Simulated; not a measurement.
# YO3H3, LDA: a self-consistent calculation at fixed positions

Program: an electronic-structure code (development build), plane waves with its own PAW datasets. The system is an isolated atom, molecule or cluster in a periodic box.

## Input

Lengths are in Å, energies in eV and positions fractional. Keys for the starting density, mixing and convergence are left out.

```yaml
crystal:
  lattice:
    - [8.698073, 0.0, 0.0]
    - [0.0, 11.284252, 0.0]
    - [0.0, 0.0, 11.898941]
  atoms:
    - { symbol: "Y", position: [0.550662779, 0.551873471, 0.518128958] }
    - { symbol: O, position: [0.534518162, 0.661999312, 0.684543438] }
    - { symbol: H, position: [0.436748397, 0.68848701, 0.704579509] }
    - { symbol: O, position: [0.595865516, 0.63739568, 0.344139344] }
    - { symbol: H, position: [0.491047567, 0.66408903, 0.295420491] }
    - { symbol: O, position: [0.51293741, 0.345096994, 0.527042065] }
    - { symbol: H, position: [0.404134484, 0.31151299, 0.52105125] }
kpoints:
  mp_grid: { grid: [1, 1, 1], shift: [0.0, 0.0, 0.0] }
magnetization:
  spin_polarized: false
scf:
  occupations: { method: fermi_dirac }
  lower_state_search: "off"
hamiltonian:
  pseudopotentials: { kind: paw }
  xc: lda
basis:
  ecutwfc: 420
```

## Result

- Free energy: -5457.1092 eV per cell, -779.5870 eV per atom (its zero depends on the PAW datasets)
- Energy extrapolated to zero smearing: -5457.1092 eV per cell
- Valence electrons: 32
- k-points at the start of the run: 1
- Spin: not polarised

Electrons near each atom are the smooth valence density's integral over a sphere (radii in Å: Y 1.40, O 0.95, H 0.66). The spheres may overlap, only waves up to 11 Å⁻¹ are summed, and the values aren't ionic charges.

| Atom | Electrons |
|---|---|
| Y 1 | 8.67 |
| O 2 | 5.77 |
| H 3 | 1.14 |
| O 4 | 5.60 |
| H 5 | 0.72 |
| O 6 | 5.67 |
| H 7 | 0.91 |

Long-wave Fourier components of the smooth valence density, as its integral over the cell times exp(-iG·r), in electrons:

| h k l | d, Å | Re | Im |
|---|---|---|---|
| 0 0 1 | 11.899 | -22.9 | 2.81 |
| 0 1 0 | 11.284 | -20.9 | 8.62 |
| 1 0 0 | 8.698 | -28.4 | 7.58 |
| 0 1 1 | 8.188 | 15.4 | -3.33 |
| 0 1 -1 | 8.188 | 16.1 | -1.08 |
| 1 0 1 | 7.022 | 22.1 | -8.47 |
| 1 0 -1 | 7.022 | 18.9 | -1.78 |
| 1 1 0 | 6.889 | 14.2 | -12.6 |
| 1 -1 0 | 6.889 | 22.9 | 1.72 |
| 1 1 1 | 5.962 | -11.7 | 8.21 |
| 1 1 -1 | 5.962 | -11.4 | 2.67 |
| 1 -1 1 | 5.962 | -18.5 | 2.62 |
| 1 -1 -1 | 5.962 | -14.7 | 2.12 |
| 0 0 2 | 5.949 | 6.62 | -2.81 |

This state isn't known to be the ground state.
